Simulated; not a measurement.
# Ge2S8W2Li4, PBE: a self-consistent calculation at fixed positions

Program: an electronic-structure code (development build), plane waves with its own PAW datasets. The cell is a known structure type with other elements put in, at an estimated volume. It was generated, and needn't be a real material.

## Input

Lengths are in Å, energies in eV and positions fractional. Keys for the starting density, mixing and convergence are left out.

```yaml
crystal:
  lattice:
    - [0.0, 6.35146186, 0.0]
    - [3.17573093, -3.17573093, 3.76262437]
    - [-6.35146186, 0.0, 7.52524874]
  atoms:
    - { symbol: Ge, position: [0.25, 0.5, 0.25], spin: 0.0 }
    - { symbol: Ge, position: [0.75, 0.5, 0.75], spin: 0.0 }
    - { symbol: S, position: [0.071025, 0.53335, 0.071025], spin: 0.0 }
    - { symbol: S, position: [0.571025, 0.53335, 0.571025], spin: 0.0 }
    - { symbol: S, position: [0.037675, 0.46665, 0.428975], spin: 0.0 }
    - { symbol: S, position: [0.537675, 0.46665, 0.928975], spin: 0.0 }
    - { symbol: S, position: [0.266675, 0.14205, 0.266675], spin: 0.0 }
    - { symbol: S, position: [0.766675, 0.14205, 0.766675], spin: 0.0 }
    - { symbol: S, position: [0.124625, 0.85795, 0.733325], spin: 0.0 }
    - { symbol: S, position: [0.624625, 0.85795, 0.233325], spin: 0.0 }
    - { symbol: W, position: [0.0, 0.0, 0.0], spin: 1.0 }
    - { symbol: W, position: [0.5, 0.0, 0.5], spin: 1.0 }
    - { symbol: Li, position: [0.125, 0.25, 0.625], spin: 0.0 }
    - { symbol: Li, position: [0.625, 0.25, 0.125], spin: 0.0 }
    - { symbol: Li, position: [0.375, 0.75, 0.875], spin: 0.0 }
    - { symbol: Li, position: [0.875, 0.75, 0.375], spin: 0.0 }
kpoints:
  mp_grid: { grid: [4, 4, 2], shift: [0.0, 0.0, 0.5] }
magnetization:
  spin_polarized: true
scf:
  occupations: { method: fermi_dirac, width: 0.0114 }
hamiltonian:
  pseudopotentials: { kind: paw }
  xc: pbe
basis:
  ecutwfc: 420
```

## Result

- Free energy: -37396.3962 eV per cell, -2337.2748 eV per atom (its zero depends on the PAW datasets)
- Energy extrapolated to zero smearing: -37396.3952 eV per cell
- Valence electrons: 116
- k-points at the start of the run: 16 (the crystal's symmetry wasn't imposed)
- Spin: collinear
- Total spin moment of the cell: about 8.0 μB

Electrons near each atom are the smooth valence density's integral over a sphere (radii in Å: Ge 1.40, S 1.32, W 1.40, Li 1.40). The spheres may overlap, only waves up to 11 Å⁻¹ are summed, and the values aren't ionic charges. The spin moments are the program's own, from other spheres that don't overlap.

| Atom | Electrons | Spin moment, μB |
|---|---|---|
| Ge 1 | 13.77 | 0.02 |
| Ge 2 | 13.77 | 0.02 |
| S 3 | 5.44 | 0.00 |
| S 4 | 5.44 | 0.00 |
| S 5 | 5.44 | 0.00 |
| S 6 | 5.44 | 0.00 |
| S 7 | 5.44 | 0.00 |
| S 8 | 5.44 | 0.00 |
| S 9 | 5.44 | 0.00 |
| S 10 | 5.44 | 0.00 |
| W 11 | 11.82 | 2.99 |
| W 12 | 11.82 | 2.99 |
| Li 13 | 2.98 | 0.00 |
| Li 14 | 2.98 | 0.00 |
| Li 15 | 2.98 | 0.00 |
| Li 16 | 2.98 | 0.00 |

Long-wave Fourier components of the smooth valence density, as its integral over the cell times exp(-iG·r), in electrons:

| h k l | d, Å | Re | Im |
|---|---|---|---|
| 0 1 0 | 4.854 | -8.49 | 0.00 |
| 0 0 2 | 4.854 | -8.51 | 0.00 |
| 1 0 1 | 4.854 | -8.50 | 0.00 |
| 1 -1 -1 | 4.854 | -8.50 | 0.00 |
| 1 0 -1 | 4.491 | 37.8 | 0.00 |
| 1 -1 1 | 4.491 | 37.8 | 0.00 |
| 0 1 2 | 3.763 | 17.9 | 0.00 |
| 0 1 -2 | 3.176 | 24.9 | 0.00 |
| 2 -1 0 | 3.176 | 24.9 | 0.00 |
| 1 1 1 | 2.884 | 39.2 | 15.7 |
| 1 -2 -1 | 2.884 | 39.2 | 15.7 |
| 1 0 3 | 2.884 | 39.1 | -15.7 |
| 1 -1 -3 | 2.884 | 39.1 | -15.7 |
| 1 0 -3 | 2.658 | -2.92 | 8.67 |

This state isn't known to be the ground state.
